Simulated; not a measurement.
# Eu4Se8Ge2, a composed functional: a self-consistent calculation at fixed positions

Program: an electronic-structure code (development build), plane waves with its own PAW datasets. The cell is strained, with displaced atoms. It was generated, and needn't be a real material.

## Input

Lengths are in Å, energies in eV and positions fractional. Keys for the starting density, mixing and convergence are left out.

```yaml
crystal:
  lattice:
    - [6.939899, 0.220299, 0.183587]
    - [0.223168, 6.924556, 0.068803]
    - [-2.392919, -0.004781, 8.079191]
  atoms:
    - { symbol: Eu, position: [0.716342, 0.218376, 0.058134] }
    - { symbol: Eu, position: [0.279977, 0.725543, 0.95352] }
    - { symbol: Eu, position: [0.753365, 0.208911, 0.55998] }
    - { symbol: Eu, position: [0.248342, 0.727551, 0.445338] }
    - { symbol: Se, position: [0.084986, 0.275065, 0.365434] }
    - { symbol: Se, position: [0.920848, 0.775679, 0.615084] }
    - { symbol: Se, position: [0.088533, 0.280968, 0.918496] }
    - { symbol: Se, position: [0.907163, 0.805972, 0.089856] }
    - { symbol: Se, position: [0.517691, 0.480869, 0.257229] }
    - { symbol: Se, position: [0.478645, 0.984428, 0.738897] }
    - { symbol: Ge, position: [0.276009, 0.256859, 0.196171] }
    - { symbol: Ge, position: [0.724999, 0.756185, 0.807653] }
    - { symbol: Se, position: [0.482692, 0.985064, 0.256406] }
    - { symbol: Se, position: [0.526289, 0.475053, 0.754094] }
kpoints:
  mp_grid: { grid: [3, 3, 3], shift: [0.5, 0.5, 0.0] }
magnetization:
  spin_polarized: false
scf:
  occupations: { method: gaussian, width: 0.1234 }
  lower_state_search: "off"
hamiltonian:
  pseudopotentials: { kind: paw }
  xc: { exchange: pbe, correlation: pbe }
basis:
  ecutwfc: 420
```

## Result

- Free energy: -87396.0895 eV per cell, -6242.5778 eV per atom (its zero depends on the PAW datasets)
- Energy extrapolated to zero smearing: -87395.7864 eV per cell
- Valence electrons: 224
- k-points at the start of the run: 14
- Spin: not polarised

Electrons near each atom are the smooth valence density's integral over a sphere (radii in Å: Eu 1.40, Se 1.40, Ge 1.40). The spheres may overlap, only waves up to 11 Å⁻¹ are summed, and the values aren't ionic charges.

| Atom | Electrons |
|---|---|
| Eu 1 | 14.73 |
| Eu 2 | 14.71 |
| Eu 3 | 14.71 |
| Eu 4 | 14.69 |
| Se 5 | 15.18 |
| Se 6 | 15.08 |
| Se 7 | 15.03 |
| Se 8 | 15.04 |
| Se 9 | 15.15 |
| Se 10 | 15.18 |
| Ge 11 | 13.48 |
| Ge 12 | 13.25 |
| Se 13 | 15.17 |
| Se 14 | 15.08 |

Long-wave Fourier components of the smooth valence density, as its integral over the cell times exp(-iG·r), in electrons:

| h k l | d, Å | Re | Im |
|---|---|---|---|
| 0 0 1 | 8.139 | 12.0 | -2.68 |
| 0 1 0 | 6.913 | 4.75 | -1.38 |
| 1 0 0 | 6.695 | -17.3 | 0.32 |
| 1 0 -1 | 5.987 | 24.4 | 0.81 |
| 0 1 1 | 5.314 | -27.9 | -1.48 |
| 0 1 -1 | 5.225 | 26.4 | -2.49 |
| 1 1 0 | 4.977 | 2.80 | 10.9 |
| 1 -1 0 | 4.657 | 0.63 | 8.63 |
| 1 1 -1 | 4.634 | -9.73 | -0.38 |
| 1 0 1 | 4.617 | -26.3 | -0.66 |
| 1 -1 -1 | 4.424 | 10.6 | 4.69 |
| 0 0 2 | 4.069 | -18.8 | -1.18 |
| 1 0 -2 | 3.962 | 19.7 | 0.66 |
| 1 1 1 | 3.942 | -6.81 | 0.66 |

This state isn't known to be the ground state.
